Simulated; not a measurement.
# Rh2Si2La, PBEsol with spin-orbit coupling: a self-consistent calculation at fixed positions

Program: an electronic-structure code (development build), plane waves with its own PAW datasets. The cell is a known structure type with other elements put in, at an estimated volume. It was generated, and needn't be a real material.

## Input

Lengths are in Å, energies in eV and positions fractional. Keys for the starting density, mixing and convergence are left out.

```yaml
crystal:
  lattice:
    - [0.0, 4.124699, 0.0]
    - [4.124699, 0.0, 0.0]
    - [2.06235, 2.06235, -4.940849]
  atoms:
    - { symbol: Rh, position: [0.75, 0.25, 0.5], spin: 1, spin_axis: [0.35945, 0.35945, -0.86115] }
    - { symbol: Rh, position: [0.25, 0.75, 0.5], spin: 1, spin_axis: [0.35945, 0.35945, -0.86115] }
    - { symbol: Si, position: [0.375, 0.375, 0.25] }
    - { symbol: Si, position: [0.625, 0.625, 0.75] }
    - { symbol: La, position: [0.0, 0.0, 0.0] }
kpoints:
  mp_grid: { grid: [5, 5, 4], shift: [0.0, 0.0, 0.5] }
magnetization:
  noncollinear: true
  spin_orbit: true
scf:
  occupations: { method: fermi_dirac }
hamiltonian:
  pseudopotentials: { kind: paw_fr }
  xc: pbesol
basis:
  ecutwfc: 420
```

## Result

- Free energy: -20096.0720 eV per cell, -4019.2144 eV per atom (its zero depends on the PAW datasets)
- Energy extrapolated to zero smearing: -20096.0279 eV per cell
- Valence electrons: 53
- k-points at the start of the run: 30
- Spin: spinor wavefunctions, with every site's spin moment under 0.01 μB

Electrons near each atom are the smooth valence density's integral over a sphere (radii in Å: Rh 1.40, Si 1.40, La 1.40). The spheres may overlap, only waves up to 11 Å⁻¹ are summed, and the values aren't ionic charges.

| Atom | Electrons |
|---|---|
| Rh 1 | 16.56 |
| Rh 2 | 16.56 |
| Si 3 | 3.87 |
| Si 4 | 3.87 |
| La 5 | 8.30 |

Long-wave Fourier components of the smooth valence density, as its integral over the cell times exp(-iG·r), in electrons:

| h k l | d, Å | Re | Im |
|---|---|---|---|
| 0 0 1 | 4.941 | -21.0 | 0.00 |
| 0 1 1 | 3.806 | 3.10 | 0.00 |
| 1 0 1 | 3.806 | 3.10 | 0.00 |
| 0 1 0 | 3.806 | 3.10 | 0.00 |
| 1 0 0 | 3.806 | 3.10 | 0.00 |
| 1 -1 0 | 2.917 | -15.2 | 0.00 |
| 1 1 1 | 2.917 | -15.2 | 0.00 |
| 0 1 2 | 2.574 | 3.82 | 0.00 |
| 1 0 2 | 2.574 | 3.82 | 0.00 |
| 0 1 -1 | 2.574 | 3.82 | 0.00 |
| 1 0 -1 | 2.574 | 3.82 | 0.00 |
| 1 1 2 | 2.512 | 20.7 | 0.00 |
| 1 -1 1 | 2.512 | 20.7 | 0.00 |
| 1 -1 -1 | 2.512 | 20.7 | 0.00 |

This state isn't known to be the ground state.
